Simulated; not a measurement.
# Ru2Nb2, PBE: a self-consistent calculation at fixed positions

Program: an electronic-structure code (development build), plane waves with its own PAW datasets. The cell is strained, with displaced atoms. It was generated, and needn't be a real material.

## Input

Lengths are in Å, energies in eV and positions fractional. Keys for the starting density, mixing and convergence are left out.

```yaml
crystal:
  lattice:
    - [6.359521, 0.02299, 0.04173]
    - [0.011495, 3.182105, 0.046034]
    - [0.020865, 0.046034, 3.131742]
  atoms:
    - { symbol: Ru, position: [0.267503, 0.515513, 0.502696] }
    - { symbol: Ru, position: [0.737522, 0.548843, 0.520401] }
    - { symbol: Nb, position: [0.002442, 0.979418, 0.08762] }
    - { symbol: Nb, position: [0.492829, 0.025025, 0.915209] }
kpoints:
  mp_grid: { grid: [3, 6, 6], shift: [0.5, 0.5, 0.0] }
magnetization:
  spin_polarized: false
scf:
  occupations: { method: fermi_dirac }
  lower_state_search: "off"
hamiltonian:
  pseudopotentials: { kind: paw }
  xc: pbe
basis:
  ecutwfc: 420
```

## Result

- Free energy: -20862.1157 eV per cell, -5215.5289 eV per atom (its zero depends on the PAW datasets)
- Energy extrapolated to zero smearing: -20862.0258 eV per cell
- Valence electrons: 58
- k-points at the start of the run: 54
- Spin: not polarised

Electrons near each atom are the smooth valence density's integral over a sphere (radii in Å: Ru 1.40, Nb 1.40). The spheres may overlap, only waves up to 11 Å⁻¹ are summed, and the values aren't ionic charges.

| Atom | Electrons |
|---|---|
| Ru 1 | 15.46 |
| Ru 2 | 15.39 |
| Nb 3 | 11.45 |
| Nb 4 | 11.70 |

Long-wave Fourier components of the smooth valence density, as its integral over the cell times exp(-iG·r), in electrons:

| h k l | d, Å | Re | Im |
|---|---|---|---|
| 1 0 0 | 6.359 | -2.66 | -0.62 |
| 0 1 0 | 3.181 | -5.55 | 3.92 |
| 2 0 0 | 3.179 | -5.58 | 1.07 |
| 0 0 1 | 3.131 | -7.87 | 1.39 |
| 1 1 0 | 2.853 | -0.22 | 1.50 |
| 1 -1 0 | 2.837 | 3.63 | -1.52 |
| 1 0 1 | 2.823 | 0.74 | -6.92 |
| 1 0 -1 | 2.794 | 2.54 | 6.27 |
| 0 1 1 | 2.264 | 21.7 | -3.93 |
| 2 1 0 | 2.257 | 22.5 | -3.05 |
| 2 0 1 | 2.245 | 21.0 | -1.26 |
| 2 -1 0 | 2.241 | 21.8 | 2.61 |
| 2 0 -1 | 2.216 | 20.9 | 0.84 |
| 0 1 -1 | 2.200 | 20.0 | -1.79 |

This state isn't known to be the ground state.
